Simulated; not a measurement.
# Mo2C3Lu2, a composed functional: a self-consistent calculation at fixed positions

Program: an electronic-structure code (development build), plane waves with its own PAW datasets. The cell is a known structure type with other elements put in, then strained and with its atoms displaced. It was generated, and needn't be a real material.

## Input

Lengths are in Å, energies in eV and positions fractional. Keys for the starting density, mixing and convergence are left out.

```yaml
crystal:
  lattice:
    - [-0.053312, 3.130301, 0.003187]
    - [5.648309, -1.65827, 0.072813]
    - [1.922388, -0.038023, -5.087928]
  atoms:
    - { symbol: Mo, position: [0.170689, 0.287159, 0.636998] }
    - { symbol: Mo, position: [0.898583, 0.675303, 0.359235] }
    - { symbol: C, position: [0.016681, 0.983845, 0.998061] }
    - { symbol: Lu, position: [0.41979, 0.804653, 0.841997] }
    - { symbol: Lu, position: [0.56766, 0.21698, 0.182507] }
    - { symbol: C, position: [0.730038, 0.507152, 0.753578] }
    - { symbol: C, position: [0.33854, 0.543174, 0.271802] }
kpoints:
  mp_grid: { grid: [4, 2, 2], shift: [0, 0, 0] }
magnetization:
  spin_polarized: false
scf:
  occupations: { method: fermi_dirac }
hamiltonian:
  pseudopotentials: { kind: paw }
  xc:
    exchange: pbe
    correlation: pbe
    exx: { coeff: 0.274, omega: 0.259 }
basis:
  ecutwfc: 420
```

## Result

The hybrid ran on the mesh above. Its free energy and density were then corrected to a 6×4×4 mesh, by adding the change that a PBE run showed between the two meshes.

- Free energy: -40133.2710 eV per cell, -5733.3244 eV per atom (its zero depends on the PAW datasets)
- Valence electrons: 90
- k-points at the start of the run: 12
- Spin: not polarised

Electrons near each atom are the smooth valence density's integral over a sphere (radii in Å: Mo 1.40, C 1.06, Lu 1.40). The spheres may overlap, only waves up to 11 Å⁻¹ are summed, and the values aren't ionic charges.

| Atom | Electrons |
|---|---|
| Mo 1 | 13.16 |
| Mo 2 | 13.72 |
| C 3 | 4.04 |
| Lu 4 | 23.44 |
| Lu 5 | 23.18 |
| C 6 | 3.94 |
| C 7 | 4.48 |

Long-wave Fourier components of the smooth valence density, as its integral over the cell times exp(-iG·r), in electrons:

| h k l | d, Å | Re | Im |
|---|---|---|---|
| 0 1 0 | 5.283 | 0.80 | -0.30 |
| 0 0 1 | 5.113 | 9.31 | -1.62 |
| 0 1 1 | 4.525 | -5.36 | 7.03 |
| 0 1 -1 | 3.173 | 28.9 | -0.23 |
| 1 -1 0 | 3.026 | -12.6 | -5.64 |
| 1 0 0 | 2.975 | -20.1 | -3.26 |
| 0 2 1 | 2.762 | -27.0 | 6.87 |
| 1 -1 -1 | 2.726 | 12.9 | -0.29 |
| 0 1 2 | 2.688 | -35.5 | 4.01 |
| 1 0 1 | 2.683 | -0.74 | 0.54 |
| 0 2 0 | 2.642 | -30.7 | 0.45 |
| 0 0 2 | 2.557 | -20.5 | 3.33 |
| 1 -1 1 | 2.497 | -35.6 | 2.05 |
| 1 0 -1 | 2.473 | -31.1 | -0.86 |

This state isn't known to be the ground state.
